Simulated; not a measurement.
# BN, a composed functional: a self-consistent calculation at fixed positions

Program: an electronic-structure code (development build), plane waves with its own PAW datasets. The cell is a known structure type with other elements put in, then strained and with its atoms displaced. It was generated, and needn't be a real material.

## Input

Lengths are in Å, energies in eV and positions fractional. Keys for the starting density, mixing and convergence are left out.

```yaml
crystal:
  lattice:
    - [0.049952, 1.788521, 1.813358]
    - [1.85395, 0.054605, 1.808705]
    - [1.950848, 1.880766, -0.042292]
  atoms:
    - { symbol: B, position: [0.148825, 0.99683, 0.975365] }
    - { symbol: "N", position: [0.575921, 0.493514, 0.34304] }
kpoints:
  mp_grid: { grid: [8, 9, 8], shift: [0.5, 0.5, 0.0] }
magnetization:
  spin_polarized: false
scf:
  occupations: { method: gaussian, width: 0.0191 }
  lower_state_search: "off"
hamiltonian:
  pseudopotentials: { kind: paw }
  xc: { exchange: r2scan, correlation: pbesol }
basis:
  ecutwfc: 500
```

## Result

- Free energy: -542.7228 eV per cell, -271.3614 eV per atom (its zero depends on the PAW datasets)
- Energy extrapolated to zero smearing: -542.7228 eV per cell
- Valence electrons: 8
- k-points at the start of the run: 288
- Spin: not polarised

Electrons near each atom are the smooth valence density's integral over a sphere (radii in Å: B 1.15, N 1.02). The spheres may overlap, only waves up to 11 Å⁻¹ are summed, and the values aren't ionic charges.

| Atom | Electrons |
|---|---|
| B 1 | 3.55 |
| N 2 | 5.36 |

Long-wave Fourier components of the smooth valence density, as its integral over the cell times exp(-iG·r), in electrons:

| h k l | d, Å | Re | Im |
|---|---|---|---|
| 0 0 1 | 2.211 | -0.77 | -2.14 |
| 1 1 1 | 2.144 | -1.68 | -1.78 |
| 1 0 0 | 2.068 | -1.80 | 0.64 |
| 0 1 0 | 2.062 | -1.84 | -0.08 |
| 0 1 1 | 1.873 | 1.34 | 1.61 |
| 1 1 0 | 1.831 | 1.79 | -1.04 |
| 1 0 1 | 1.803 | 1.64 | 0.59 |
| 1 1 2 | 1.353 | 0.00 | 0.62 |
| 1 0 -1 | 1.325 | 0.07 | -0.64 |
| 0 1 -1 | 1.297 | 0.26 | -0.44 |
| 1 2 1 | 1.294 | 0.48 | 0.29 |
| 2 1 1 | 1.273 | 0.47 | 0.07 |
| 1 -1 0 | 1.250 | 0.34 | -0.15 |
| 0 1 2 | 1.159 | 0.13 | -0.39 |

This state isn't known to be the ground state.
